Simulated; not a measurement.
# Si2Al3Dy2, PBE: a self-consistent calculation at fixed positions

Program: an electronic-structure code (development build), plane waves with its own PAW datasets. The cell is strained, with displaced atoms. It was generated, and needn't be a real material.

## Input

Lengths are in Å, energies in eV and positions fractional. Keys for the starting density, mixing and convergence are left out.

```yaml
crystal:
  lattice:
    - [-0.006705, 3.930947, 0.071351]
    - [4.935849, -1.973909, -0.001237]
    - [1.173798, -0.11656, -6.203658]
  atoms:
    - { symbol: Si, position: [0.102563, 0.216204, 0.36323], spin: 0.0 }
    - { symbol: Si, position: [0.908712, 0.860034, 0.605759], spin: 0.0 }
    - { symbol: Al, position: [0.33731, 0.606456, 0.852285], spin: 0.0 }
    - { symbol: Al, position: [0.696841, 0.39295, 0.114227], spin: 0.0 }
    - { symbol: Dy, position: [0.587068, 0.238655, 0.671349], spin: 5.0 }
    - { symbol: Dy, position: [0.408704, 0.752594, 0.325661], spin: 5.0 }
    - { symbol: Al, position: [0.991977, 0.975204, 0.008082], spin: 0.0 }
kpoints:
  mp_grid: { grid: [5, 4, 3], shift: [0.0, 0.0, 0.5] }
magnetization:
  spin_polarized: true
scf:
  occupations: { method: fermi_dirac }
hamiltonian:
  pseudopotentials: { kind: paw }
  xc: pbe
basis:
  ecutwfc: 420
```

## Result

- Free energy: -24097.0157 eV per cell, -3442.4308 eV per atom (its zero depends on the PAW datasets)
- Energy extrapolated to zero smearing: -24096.8491 eV per cell
- Valence electrons: 57
- k-points at the start of the run: 31
- Spin: collinear
- Total spin moment of the cell: about 9.4 μB

Electrons near each atom are the smooth valence density's integral over a sphere (radii in Å: Si 1.40, Al 1.40, Dy 1.40). The spheres may overlap, only waves up to 11 Å⁻¹ are summed, and the values aren't ionic charges. The spin moments are the program's own, from other spheres that don't overlap.

| Atom | Electrons | Spin moment, μB |
|---|---|---|
| Si 1 | 3.90 | -0.01 |
| Si 2 | 3.89 | -0.01 |
| Al 3 | 2.23 | -0.01 |
| Al 4 | 2.29 | -0.01 |
| Dy 5 | 18.09 | 4.74 |
| Dy 6 | 18.13 | 4.73 |
| Al 7 | 2.19 | -0.02 |

Long-wave Fourier components of the smooth valence density, as its integral over the cell times exp(-iG·r), in electrons:

| h k l | d, Å | Re | Im |
|---|---|---|---|
| 0 0 1 | 6.209 | -15.8 | -0.38 |
| 0 1 0 | 4.853 | 2.60 | -0.23 |
| 0 1 1 | 4.206 | 21.3 | 1.43 |
| 1 0 0 | 3.646 | -21.2 | -0.28 |
| 1 -1 0 | 3.638 | -12.6 | 0.81 |
| 0 1 -1 | 3.529 | -23.8 | -0.62 |
| 1 -1 -1 | 3.287 | -13.7 | -0.27 |
| 1 0 1 | 3.191 | -3.43 | -0.21 |
| 0 0 2 | 3.104 | -13.9 | -0.32 |
| 1 0 -1 | 3.099 | 21.2 | 0.50 |
| 1 -1 1 | 3.009 | 23.9 | -0.42 |
| 0 1 2 | 2.858 | -18.8 | -1.13 |
| 1 1 0 | 2.502 | 10.8 | 0.49 |
| 1 -2 0 | 2.493 | 17.4 | -0.80 |

This state isn't known to be the ground state. An open f shell has many self-consistent states, and a run often ends in a higher one.
